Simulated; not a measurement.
# ScB12, a composed functional: a self-consistent calculation at fixed positions

Program: an electronic-structure code (development build), plane waves with its own PAW datasets. The cell is strained, with displaced atoms. It was generated, and needn't be a real material.

## Input

Lengths are in Å, energies in eV and positions fractional. Keys for the starting density, mixing and convergence are left out.

```yaml
crystal:
  lattice:
    - [0.009237, 3.765619, 3.739101]
    - [3.720287, -0.032589, 3.780927]
    - [3.73524, 3.822398, -0.047542]
  atoms:
    - { symbol: Sc, position: [0.999101, 0.005102, 0.998674] }
    - { symbol: B, position: [0.814752, 0.497245, 0.500718] }
    - { symbol: B, position: [0.826604, 0.495512, 0.155851] }
    - { symbol: B, position: [0.480481, 0.851997, 0.168792] }
    - { symbol: B, position: [0.467749, 0.855474, 0.489512] }
    - { symbol: B, position: [0.155387, 0.498212, 0.495105] }
    - { symbol: B, position: [0.486755, 0.1646, 0.506864] }
    - { symbol: B, position: [0.49496, 0.155214, 0.844635] }
    - { symbol: B, position: [0.166831, 0.498877, 0.845648] }
    - { symbol: B, position: [0.154378, 0.841434, 0.507553] }
    - { symbol: B, position: [0.461764, 0.505079, 0.862109] }
    - { symbol: B, position: [0.506756, 0.498009, 0.164546] }
    - { symbol: B, position: [0.836288, 0.1579, 0.504503] }
kpoints:
  mp_grid: { grid: [4, 4, 4], shift: [0.0, 0.5, 0.0] }
magnetization:
  spin_polarized: false
scf:
  occupations: { method: methfessel_paxton, width: 0.0162 }
  lower_state_search: "off"
hamiltonian:
  pseudopotentials: { kind: paw }
  xc: { exchange: rpbe, correlation: lda }
basis:
  ecutwfc: 420
```

## Result

- Free energy: -4094.8517 eV per cell, -314.9886 eV per atom (its zero depends on the PAW datasets)
- Energy extrapolated to zero smearing: -4094.8517 eV per cell
- Valence electrons: 47
- k-points at the start of the run: 32
- Spin: not polarised

Electrons near each atom are the smooth valence density's integral over a sphere (radii in Å: Sc 1.40, B 1.15). The spheres may overlap, only waves up to 11 Å⁻¹ are summed, and the values aren't ionic charges.

| Atom | Electrons |
|---|---|
| Sc 1 | 9.47 |
| B 2 | 3.28 |
| B 3 | 3.41 |
| B 4 | 3.45 |
| B 5 | 3.47 |
| B 6 | 3.25 |
| B 7 | 3.37 |
| B 8 | 3.39 |
| B 9 | 3.47 |
| B 10 | 3.53 |
| B 11 | 3.38 |
| B 12 | 3.47 |
| B 13 | 3.42 |

Long-wave Fourier components of the smooth valence density, as its integral over the cell times exp(-iG·r), in electrons:

| h k l | d, Å | Re | Im |
|---|---|---|---|
| 0 0 1 | 4.401 | 2.50 | -0.17 |
| 0 1 0 | 4.377 | 2.59 | -0.54 |
| 1 1 1 | 4.329 | 1.57 | 0.12 |
| 1 0 0 | 4.314 | 1.96 | -0.99 |
| 1 0 1 | 3.809 | 7.11 | 0.46 |
| 1 1 0 | 3.783 | 7.32 | -0.31 |
| 0 1 1 | 3.723 | 6.30 | 0.04 |
| 0 1 -1 | 2.716 | 1.61 | -0.35 |
| 1 1 2 | 2.671 | 2.05 | -0.41 |
| 1 0 -1 | 2.655 | 1.75 | -0.38 |
| 1 -1 0 | 2.654 | 1.81 | -0.11 |
| 2 1 1 | 2.653 | 2.82 | -0.49 |
| 1 2 1 | 2.652 | 1.80 | -0.32 |
| 1 0 2 | 2.310 | 7.65 | -0.17 |

This state isn't known to be the ground state.
